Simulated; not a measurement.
# Sb4Sn2, PBE with spin-orbit coupling: a self-consistent calculation at fixed positions

Program: an electronic-structure code (development build), plane waves with its own PAW datasets. The cell is a known structure type with other elements put in, at an estimated volume. It was generated, and needn't be a real material.

## Input

Lengths are in Å, energies in eV and positions fractional. Keys for the starting density, mixing and convergence are left out.

```yaml
crystal:
  lattice:
    - [5.383794, 0.0, 0.0]
    - [-2.691897, 4.662507, 0.0]
    - [0.0, 0.0, 6.595234]
  atoms:
    - { symbol: Sb, position: [0.3333, 0.6667, 0.75] }
    - { symbol: Sb, position: [0.6666, 0.3333, 0.25] }
    - { symbol: Sn, position: [0.3333, 0.6667, 0.25] }
    - { symbol: Sn, position: [0.6666, 0.3333, 0.75] }
    - { symbol: Sb, position: [0.0, 0.0, 0.0] }
    - { symbol: Sb, position: [0.0, 0.0, 0.5] }
kpoints:
  mp_grid: { grid: [4, 4, 3], shift: [0.0, 0.0, 0.0] }
magnetization:
  noncollinear: true
  spin_orbit: true
scf:
  occupations: { method: fermi_dirac, width: 0.043 }
hamiltonian:
  pseudopotentials: { kind: paw_fr }
  xc: pbe
basis:
  ecutwfc: 420
```

## Result

- Free energy: -37999.0973 eV per cell, -6333.1829 eV per atom (its zero depends on the PAW datasets)
- Energy extrapolated to zero smearing: -37999.0854 eV per cell
- Valence electrons: 88
- k-points at the start of the run: 14
- Spin: spinor wavefunctions, with every site's spin moment under 0.01 μB

Electrons near each atom are the smooth valence density's integral over a sphere (radii in Å: Sb 1.40, Sn 1.40). The spheres may overlap, only waves up to 11 Å⁻¹ are summed, and the values aren't ionic charges.

| Atom | Electrons |
|---|---|
| Sb 1 | 12.99 |
| Sb 2 | 12.99 |
| Sn 3 | 12.10 |
| Sn 4 | 12.10 |
| Sb 5 | 12.92 |
| Sb 6 | 12.92 |

Long-wave Fourier components of the smooth valence density, as its integral over the cell times exp(-iG·r), in electrons:

| h k l | d, Å | Re | Im |
|---|---|---|---|
| 0 1 0 | 4.662 | 0.86 | 0.00 |
| 1 0 0 | 4.662 | 0.84 | -0.01 |
| 1 -1 0 | 4.662 | 0.84 | -0.01 |
| 0 1 1 | 3.807 | -1.44 | 0.00 |
| 0 1 -1 | 3.807 | 1.44 | 0.00 |
| 1 0 1 | 3.807 | 1.44 | 0.00 |
| 1 0 -1 | 3.807 | -1.44 | 0.00 |
| 1 -1 1 | 3.807 | -1.44 | 0.00 |
| 1 -1 -1 | 3.807 | 1.44 | 0.00 |
| 0 0 2 | 3.298 | -17.5 | 0.00 |
| 0 1 2 | 2.692 | 31.4 | 0.00 |
| 0 1 -2 | 2.692 | 31.4 | 0.00 |
| 1 0 2 | 2.692 | 31.4 | 0.00 |
| 1 0 -2 | 2.692 | 31.4 | 0.00 |

This state isn't known to be the ground state.
